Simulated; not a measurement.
# Cl4Be2, r2SCAN: a self-consistent calculation at fixed positions

Program: an electronic-structure code (development build), plane waves with its own PAW datasets. The cell is strained, with displaced atoms. It was generated, and needn't be a real material.

## Input

Lengths are in Å, energies in eV and positions fractional. Keys for the starting density, mixing and convergence are left out.

```yaml
crystal:
  lattice:
    - [-0.013826, -0.027245, 5.248285]
    - [5.268061, -0.07199, -0.013979]
    - [2.57415, 4.937297, -2.656691]
  atoms:
    - { symbol: Cl, position: [0.101353, 0.090272, 0.227323] }
    - { symbol: Cl, position: [0.899631, 0.886834, 0.804093] }
    - { symbol: Cl, position: [0.453872, 0.282632, 0.772353] }
    - { symbol: Cl, position: [0.656893, 0.669922, 0.267762] }
    - { symbol: Be, position: [0.240061, 0.011512, 0.010572] }
    - { symbol: Be, position: [0.717038, 0.030445, 0.944057] }
kpoints:
  mp_grid: { grid: [4, 4, 4], shift: [0.5, 0.0, 0.5] }
magnetization:
  spin_polarized: false
scf:
  occupations: { method: fermi_dirac }
  lower_state_search: "off"
hamiltonian:
  pseudopotentials: { kind: paw }
  xc: r2scan
basis:
  ecutwfc: 500
```

## Result

- Free energy: -4528.0228 eV per cell, -754.6705 eV per atom (its zero depends on the PAW datasets)
- Energy extrapolated to zero smearing: -4528.0228 eV per cell
- Valence electrons: 32
- k-points at the start of the run: 32
- Spin: not polarised

Electrons near each atom are the smooth valence density's integral over a sphere (radii in Å: Cl 1.28, Be 1.31). The spheres may overlap, only waves up to 11 Å⁻¹ are summed, and the values aren't ionic charges.

| Atom | Electrons |
|---|---|
| Cl 1 | 6.33 |
| Cl 2 | 6.40 |
| Cl 3 | 6.51 |
| Cl 4 | 6.23 |
| Be 5 | 2.24 |
| Be 6 | 3.75 |

Long-wave Fourier components of the smooth valence density, as the integral over the cell of the density times exp(-iG·r), in electrons:

| h k l | d, Å | Re | Im |
|---|---|---|---|
| 0 0 1 | 4.958 | 4.95 | -0.14 |
| 0 1 0 | 4.705 | 6.94 | -0.15 |
| 1 0 -1 | 4.659 | 2.12 | 2.24 |
| 1 0 0 | 4.619 | 0.35 | 2.98 |
| 0 1 1 | 4.600 | 7.79 | 0.40 |
| 1 -1 -1 | 3.728 | -2.28 | 1.98 |
| 1 1 0 | 3.707 | 0.21 | 0.77 |
| 1 1 -1 | 3.007 | 14.0 | 0.72 |
| 1 -1 0 | 2.997 | 11.9 | -3.30 |
| 1 -1 -2 | 2.963 | -11.5 | 0.85 |
| 1 1 1 | 2.932 | -12.2 | 2.36 |
| 0 1 -1 | 2.835 | -0.32 | -1.20 |
| 1 0 -2 | 2.810 | 2.69 | -0.86 |
| 1 0 1 | 2.784 | 0.57 | -1.42 |

This state isn't known to be the ground state.
